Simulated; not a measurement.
# Si2CaCu2, PBE0: a self-consistent calculation at fixed positions

Program: an electronic-structure code (development build), plane waves with its own PAW datasets. The cell matches entry 7222657 of the Crystallography Open Database, at 1.012 times its volume per atom.

## Input

Lengths are in Å, energies in eV and positions fractional. Keys for the starting density, mixing and convergence are left out.

```yaml
crystal:
  lattice:
    - [0.0, 4.056763, 0.0]
    - [4.056763, 0.0, 0.0]
    - [2.028381, 2.028381, -5.020746]
  atoms:
    - { symbol: Si, position: [0.384, 0.384, 0.232], spin: 0.0 }
    - { symbol: Si, position: [0.616, 0.616, 0.768], spin: 0.0 }
    - { symbol: Ca, position: [0.0, 0.0, 0.0], spin: 0.0 }
    - { symbol: Cu, position: [0.75, 0.25, 0.5], spin: 1.0 }
    - { symbol: Cu, position: [0.25, 0.75, 0.5], spin: 1.0 }
kpoints:
  mp_grid: { grid: [3, 3, 2], shift: [0, 0, 0] }
magnetization:
  spin_polarized: true
scf:
  occupations: { method: fermi_dirac, width: 0.0559 }
hamiltonian:
  pseudopotentials: { kind: paw }
  xc: pbe0
basis:
  ecutwfc: 420
```

## Result

The hybrid ran on the mesh above. Its free energy and density were then corrected to a 5×5×4 mesh, by adding the change that a PBE run showed between the two meshes.

- Free energy: -16341.2120 eV per cell, -3268.2424 eV per atom (its zero depends on the PAW datasets)
- Valence electrons: 56
- k-points at the start of the run: 8
- Spin: collinear
- Total spin moment of the cell: about 0.1 μB

Electrons near each atom are the smooth valence density's integral over a sphere (radii in Å: Si 1.40, Ca 1.40, Cu 1.40). The spheres may overlap, only waves up to 11 Å⁻¹ are summed, and the values aren't ionic charges. The spin moments are the program's own, from other spheres that don't overlap.

| Atom | Electrons | Spin moment, μB |
|---|---|---|
| Si 1 | 3.50 | 0.01 |
| Si 2 | 3.50 | 0.01 |
| Ca 3 | 8.49 | 0.01 |
| Cu 4 | 18.70 | 0.01 |
| Cu 5 | 18.70 | 0.01 |

Long-wave Fourier components of the smooth valence density, as its integral over the cell times exp(-iG·r), in electrons:

| h k l | d, Å | Re | Im |
|---|---|---|---|
| 0 0 1 | 5.021 | -25.9 | 0.00 |
| 1 0 1 | 3.761 | 3.93 | 0.00 |
| 0 1 0 | 3.761 | 3.95 | 0.00 |
| 0 1 1 | 3.761 | 3.93 | 0.00 |
| 1 0 0 | 3.761 | 3.95 | 0.00 |
| 1 1 1 | 2.869 | -21.4 | 0.00 |
| 1 -1 0 | 2.869 | -21.4 | 0.00 |
| 0 1 -1 | 2.582 | 5.53 | 0.00 |
| 1 0 -1 | 2.582 | 5.53 | 0.00 |
| 0 1 2 | 2.582 | 5.53 | 0.00 |
| 1 0 2 | 2.582 | 5.53 | 0.00 |
| 0 0 2 | 2.510 | 30.3 | 0.00 |
| 1 1 0 | 2.491 | 31.3 | 0.00 |
| 1 1 2 | 2.491 | 31.3 | 0.00 |

This state isn't known to be the ground state.
